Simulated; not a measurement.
# Pb2O6Rb4, r2SCAN with spin-orbit coupling: a self-consistent calculation at fixed positions

Program: an electronic-structure code (development build), plane waves with its own PAW datasets. The cell is strained, with displaced atoms. It was generated, and needn't be a real material.

## Input

Lengths are in Å, energies in eV and positions fractional. Keys for the starting density, mixing and convergence are left out.

```yaml
crystal:
  lattice:
    - [5.199758, 3.642508, 0.092237]
    - [5.206998, -3.652979, 0.061101]
    - [-0.085044, -0.024975, -5.871723]
  atoms:
    - { symbol: Pb, position: [0.087363, 0.921257, 0.759221] }
    - { symbol: Pb, position: [0.888355, 0.089533, 0.245731] }
    - { symbol: O, position: [0.145711, 0.118177, 0.018641] }
    - { symbol: O, position: [0.87856, 0.854109, 0.499861] }
    - { symbol: O, position: [0.876825, 0.868498, 0.993548] }
    - { symbol: O, position: [0.119043, 0.107737, 0.503769] }
    - { symbol: O, position: [0.396469, 0.600734, 0.808197] }
    - { symbol: O, position: [0.603903, 0.385982, 0.303322] }
    - { symbol: Rb, position: [0.506806, 0.171074, 0.754919] }
    - { symbol: Rb, position: [0.530292, 0.80319, 0.259267] }
    - { symbol: Rb, position: [0.830223, 0.493901, 0.756653] }
    - { symbol: Rb, position: [0.193713, 0.496247, 0.273364] }
kpoints:
  mp_grid: { grid: [3, 3, 3], shift: [0.5, 0.5, 0.5] }
magnetization:
  noncollinear: true
  spin_orbit: true
scf:
  occupations: { method: fermi_dirac }
hamiltonian:
  pseudopotentials: { kind: paw_fr }
  xc: r2scan
basis:
  ecutwfc: 500
```

## Result

- Free energy: -40280.2743 eV per cell, -3356.6895 eV per atom (its zero depends on the PAW datasets)
- Energy extrapolated to zero smearing: -40280.2741 eV per cell
- Valence electrons: 100
- k-points at the start of the run: 14
- Spin: spinor wavefunctions, with every site's spin moment under 0.01 μB

Electrons near each atom are the smooth valence density's integral over a sphere (radii in Å: Pb 1.40, O 0.95, Rb 1.40). The spheres may overlap, only waves up to 11 Å⁻¹ are summed, and the values aren't ionic charges.

| Atom | Electrons |
|---|---|
| Pb 1 | 12.47 |
| Pb 2 | 12.34 |
| O 3 | 5.68 |
| O 4 | 5.70 |
| O 5 | 5.74 |
| O 6 | 5.74 |
| O 7 | 5.52 |
| O 8 | 5.57 |
| Rb 9 | 7.52 |
| Rb 10 | 7.53 |
| Rb 11 | 7.51 |
| Rb 12 | 7.53 |

Long-wave Fourier components of the smooth valence density, as its integral over the cell times exp(-iG·r), in electrons:

| h k l | d, Å | Re | Im |
|---|---|---|---|
| 0 1 0 | 5.979 | 18.2 | 0.34 |
| 1 0 0 | 5.967 | 17.0 | 2.08 |
| 0 0 1 | 5.870 | 0.14 | -0.27 |
| 1 1 0 | 5.202 | 20.7 | 1.89 |
| 1 0 -1 | 4.235 | -7.52 | -3.48 |
| 0 1 -1 | 4.209 | 7.10 | 0.77 |
| 0 1 1 | 4.168 | -4.77 | 2.07 |
| 1 0 1 | 4.136 | 7.00 | -0.62 |
| 1 1 -1 | 3.951 | -1.16 | -0.62 |
| 1 1 1 | 3.838 | 2.01 | -0.60 |
| 1 -1 0 | 3.648 | 22.0 | -0.36 |
| 1 2 0 | 3.135 | 2.40 | -1.98 |
| 2 1 0 | 3.129 | 0.69 | -0.43 |
| 1 -1 -1 | 3.110 | -20.6 | 2.65 |

This state isn't known to be the ground state.
